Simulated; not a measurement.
# Ag8Sb6, r2SCAN: a self-consistent calculation at fixed positions

Program: an electronic-structure code (development build), plane waves with its own PAW datasets. The cell is a known structure type with other elements put in, at an estimated volume, with no exact symmetry. It was generated, and needn't be a real material.

## Input

Lengths are in Å, energies in eV and positions fractional. Keys for the starting density, mixing and convergence are left out.

```yaml
crystal:
  lattice:
    - [-4.44009398, 4.38794318, 4.49673517]
    - [4.43497206, -4.36790415, 4.47157321]
    - [4.40193676, 4.32974693, -4.47669614]
  atoms:
    - { symbol: Ag, position: [0.160983, 0.15811, 0.166701] }
    - { symbol: Ag, position: [0.869855, 0.503255, 0.013858] }
    - { symbol: Ag, position: [0.495465, 0.988769, 0.3521] }
    - { symbol: Ag, position: [0.012918, 0.85494, 0.499481] }
    - { symbol: Ag, position: [0.343195, 0.503457, 0.010761] }
    - { symbol: Ag, position: [0.638716, 0.646436, 0.678582] }
    - { symbol: Ag, position: [0.016357, 0.3555, 0.511197] }
    - { symbol: Ag, position: [0.507518, 0.002677, 0.870345] }
    - { symbol: Sb, position: [0.218735, 0.596666, 0.36192] }
    - { symbol: Sb, position: [0.344759, 0.22034, 0.58057] }
    - { symbol: Sb, position: [0.759041, 0.884199, 0.125204] }
    - { symbol: Sb, position: [0.102633, 0.748894, 0.842248] }
    - { symbol: Sb, position: [0.642531, 0.368635, 0.267923] }
    - { symbol: Sb, position: [0.867041, 0.111152, 0.737267] }
kpoints:
  mp_grid: { grid: [3, 3, 3], shift: [0.5, 0.0, 0.5] }
magnetization:
  spin_polarized: false
scf:
  occupations: { method: fermi_dirac, width: 0.1208 }
  lower_state_search: "off"
hamiltonian:
  pseudopotentials: { kind: paw }
  xc: r2scan
basis:
  ecutwfc: 500
```

## Result

- Free energy: -99822.2792 eV per cell, -7130.1628 eV per atom (its zero depends on the PAW datasets)
- Energy extrapolated to zero smearing: -99822.0991 eV per cell
- Valence electrons: 242
- k-points at the start of the run: 14
- Spin: not polarised

Electrons near each atom are the smooth valence density's integral over a sphere (radii in Å: Ag 1.40, Sb 1.40). The spheres may overlap, only waves up to 11 Å⁻¹ are summed, and the values aren't ionic charges.

| Atom | Electrons |
|---|---|
| Ag 1 | 18.00 |
| Ag 2 | 17.96 |
| Ag 3 | 17.95 |
| Ag 4 | 18.01 |
| Ag 5 | 17.88 |
| Ag 6 | 17.95 |
| Ag 7 | 18.03 |
| Ag 8 | 17.95 |
| Sb 9 | 13.02 |
| Sb 10 | 13.02 |
| Sb 11 | 12.99 |
| Sb 12 | 12.97 |
| Sb 13 | 12.95 |
| Sb 14 | 12.96 |

Long-wave Fourier components of the smooth valence density, as its integral over the cell times exp(-iG·r), in electrons:

| h k l | d, Å | Re | Im |
|---|---|---|---|
| 1 0 -1 | 6.298 | 0.59 | 6.19 |
| 0 1 0 | 6.291 | 1.37 | -0.67 |
| 1 0 0 | 6.265 | 7.13 | -4.57 |
| 0 1 -1 | 6.237 | 4.87 | 3.73 |
| 1 -1 0 | 6.233 | -2.34 | 2.54 |
| 0 0 1 | 6.179 | -3.36 | -4.03 |
| 1 1 -1 | 4.484 | -4.48 | -2.31 |
| 1 -1 -1 | 4.418 | -1.21 | 1.73 |
| 1 -1 1 | 4.359 | -3.50 | 6.14 |
| 2 0 -1 | 3.647 | -18.0 | 1.17 |
| 1 1 0 | 3.633 | -24.8 | 4.70 |
| 0 2 -1 | 3.633 | 12.7 | 1.19 |
| 1 1 -2 | 3.625 | 8.12 | 7.65 |
| 2 -1 -1 | 3.623 | 19.3 | 5.85 |

This state isn't known to be the ground state.
